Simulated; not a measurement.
# SiRe, a composed functional: a self-consistent calculation at fixed positions

Program: an electronic-structure code (development build), plane waves with its own PAW datasets. The cell is a crystal's, with a point defect. It was generated, and needn't be a real material.

## Input

Lengths are in Å, energies in eV and positions fractional. Keys for the starting density, mixing and convergence are left out.

```yaml
crystal:
  lattice:
    - [0.030508, 2.97875, -0.054836]
    - [3.216324, 0.030353, -0.025141]
    - [1.654267, 1.571501, -3.977938]
  atoms:
    - { symbol: Si, position: [0.682895, 0.583833, 0.676479] }
    - { symbol: Re, position: [0.971461, 0.075027, 0.986153] }
kpoints:
  mp_grid: { grid: [6, 6, 5], shift: [0.5, 0.5, 0.5] }
magnetization:
  spin_polarized: false
scf:
  occupations: { method: methfessel_paxton, width: 0.0677 }
  lower_state_search: "off"
hamiltonian:
  pseudopotentials: { kind: paw }
  xc:
    exchange: { pbe: { weight: 1.0, kappa: 0.999, mu: 0.2479 } }
    correlation: pbe
basis:
  ecutwfc: 420
```

## Result

- Free energy: -11555.0163 eV per cell, -5777.5081 eV per atom (its zero depends on the PAW datasets)
- Energy extrapolated to zero smearing: -11555.0162 eV per cell
- Valence electrons: 19
- k-points at the start of the run: 90
- Spin: not polarised

Electrons near each atom are the smooth valence density's integral over a sphere (radii in Å: Si 1.40, Re 1.40). The spheres may overlap, only waves up to 11 Å⁻¹ are summed, and the values aren't ionic charges.

| Atom | Electrons |
|---|---|
| Si 1 | 3.98 |
| Re 2 | 13.80 |

Long-wave Fourier components of the smooth valence density, as the integral over the cell of the density times exp(-iG·r), in electrons:

| h k l | d, Å | Re | Im |
|---|---|---|---|
| 0 0 1 | 3.936 | 9.55 | 2.64 |
| 0 1 1 | 2.993 | 7.58 | -4.22 |
| 0 1 0 | 2.961 | 6.23 | -3.34 |
| 1 0 1 | 2.817 | 6.79 | 1.41 |
| 1 0 0 | 2.753 | 7.01 | 2.03 |
| 1 1 1 | 2.206 | 5.54 | -1.04 |
| 1 -1 0 | 2.164 | 4.30 | 3.08 |
| 0 1 2 | 2.048 | 4.84 | -1.33 |
| 0 1 -1 | 2.018 | 3.72 | -2.29 |
| 1 0 2 | 2.004 | 4.18 | 1.52 |
| 0 0 2 | 1.968 | 4.18 | 1.05 |
| 1 1 2 | 1.955 | 4.35 | -0.56 |
| 1 0 -1 | 1.935 | 4.26 | 0.42 |
| 1 -1 1 | 1.909 | 3.08 | 2.56 |

This state isn't known to be the ground state.
